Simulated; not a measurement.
# YF2Al2, HSE06: a self-consistent calculation at fixed positions

Program: an electronic-structure code (development build), plane waves with its own PAW datasets. The cell is a known structure type with other elements put in, then strained and with its atoms displaced. It was generated, and needn't be a real material.

## Input

Lengths are in Å, energies in eV and positions fractional. Keys for the starting density, mixing and convergence are left out.

```yaml
crystal:
  lattice:
    - [4.065219, -0.045836, 0.034959]
    - [-2.072305, 3.334992, 0.056544]
    - [0.055694, 0.13617, 6.492003]
  atoms:
    - { symbol: "Y", position: [0.953577, 0.009688, 0.993026] }
    - { symbol: F, position: [0.35072, 0.657518, 0.261184] }
    - { symbol: F, position: [0.650807, 0.31114, 0.759532] }
    - { symbol: Al, position: [0.373019, 0.688254, 0.629813] }
    - { symbol: Al, position: [0.679569, 0.338058, 0.350805] }
kpoints:
  mp_grid: { grid: [3, 3, 2], shift: [0, 0, 0] }
magnetization:
  spin_polarized: false
scf:
  occupations: { method: fermi_dirac, width: 0.0941 }
hamiltonian:
  pseudopotentials: { kind: paw }
  xc: hse06
basis:
  ecutwfc: 420
```

## Result

The hybrid ran on the mesh above. Its free energy and density were then corrected to a 5×5×3 mesh, by adding the change that a PBE run showed between the two meshes.

- Free energy: -6542.0246 eV per cell, -1308.4049 eV per atom (its zero depends on the PAW datasets)
- Valence electrons: 31
- k-points at the start of the run: 10
- Spin: not polarised

Electrons near each atom are the smooth valence density's integral over a sphere (radii in Å: Y 1.40, F 0.96, Al 1.40). The spheres may overlap, only waves up to 11 Å⁻¹ are summed, and the values aren't ionic charges.

| Atom | Electrons |
|---|---|
| Y 1 | 8.68 |
| F 2 | 6.72 |
| F 3 | 6.72 |
| Al 4 | 1.85 |
| Al 5 | 1.88 |

Long-wave Fourier components of the smooth valence density, as its integral over the cell times exp(-iG·r), in electrons:

| h k l | d, Å | Re | Im |
|---|---|---|---|
| 0 0 1 | 6.487 | 6.22 | 0.26 |
| 1 -1 0 | 3.501 | -0.32 | 2.67 |
| 1 0 0 | 3.427 | -2.01 | 1.97 |
| 0 1 0 | 3.309 | -0.29 | -0.87 |
| 0 0 2 | 3.243 | -5.71 | 1.89 |
| 1 -1 -1 | 3.090 | -3.74 | 1.86 |
| 1 0 1 | 3.078 | -2.81 | 2.27 |
| 1 -1 1 | 3.071 | 14.0 | 0.44 |
| 0 1 1 | 3.001 | 14.2 | 0.22 |
| 1 0 -1 | 2.984 | 13.3 | 1.87 |
| 0 1 -1 | 2.897 | -3.87 | -2.15 |
| 1 0 2 | 2.401 | 9.40 | 0.71 |
| 1 -1 -2 | 2.388 | 8.19 | 1.09 |
| 1 -1 2 | 2.370 | 7.43 | 0.67 |

This state isn't known to be the ground state.
